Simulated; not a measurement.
# O2F, a composed functional: a self-consistent calculation at fixed positions

Program: an electronic-structure code (development build), plane waves with its own PAW datasets. The system is an isolated atom, molecule or cluster in a periodic box.

## Input

Lengths are in Å, energies in eV and positions fractional. Keys for the starting density, mixing and convergence are left out.

```yaml
crystal:
  lattice:
    - [9.135959, 0.0, 0.0]
    - [0.0, 8.549501, 0.0]
    - [0.0, 0.0, 9.017249]
  atoms:
    - { symbol: O, position: [0.423666672, 0.460575551, 0.422604718], spin: 1.0 }
    - { symbol: O, position: [0.545689358, 0.539424449, 0.450755008] }
    - { symbol: F, position: [0.576333328, 0.513472457, 0.577395282] }
kpoints:
  mp_grid: { grid: [1, 1, 1], shift: [0.0, 0.0, 0.0] }
magnetization:
  spin_polarized: true
scf:
  occupations: { method: gaussian, width: 0.0307 }
hamiltonian:
  pseudopotentials: { kind: paw }
  xc: { exchange: r2scan, correlation: pbesol }
basis:
  ecutwfc: 500
```

## Result

- Free energy: -1940.6944 eV per cell, -646.8981 eV per atom (its zero depends on the PAW datasets)
- Energy extrapolated to zero smearing: -1940.6944 eV per cell
- Valence electrons: 19
- k-points at the start of the run: 1
- Spin: collinear
- Total spin moment of the cell: about 1.0 μB

Electrons near each atom are the smooth valence density's integral over a sphere (radii in Å: O 0.95, F 0.96). The spheres may overlap, only waves up to 11 Å⁻¹ are summed, and the values aren't ionic charges. The spin moments are the program's own, from other spheres that don't overlap.

| Atom | Electrons | Spin moment, μB |
|---|---|---|
| O 1 | 5.70 | 0.39 |
| O 2 | 6.39 | 0.20 |
| F 3 | 7.18 | 0.04 |

Long-wave Fourier components of the smooth valence density, as its integral over the cell times exp(-iG·r), in electrons:

| h k l | d, Å | Re | Im |
|---|---|---|---|
| 1 0 0 | 9.136 | -16.6 | 1.98 |
| 0 0 1 | 9.017 | -16.5 | -1.33 |
| 0 1 0 | 8.550 | -17.8 | 0.51 |
| 1 0 1 | 6.418 | 12.3 | -0.59 |
| 1 0 -1 | 6.418 | 16.7 | -3.05 |
| 1 1 0 | 6.242 | 14.3 | -2.48 |
| 1 -1 0 | 6.242 | 16.9 | -1.42 |
| 0 1 1 | 6.204 | 15.0 | 0.60 |
| 0 1 -1 | 6.204 | 16.0 | -1.65 |
| 1 1 1 | 5.133 | -10.0 | 1.55 |
| 1 1 -1 | 5.133 | -14.9 | 3.09 |
| 1 -1 1 | 5.133 | -13.0 | -0.08 |
| 1 -1 -1 | 5.133 | -16.4 | 2.57 |
| 2 0 0 | 4.568 | 10.7 | -3.46 |

This state isn't known to be the ground state.
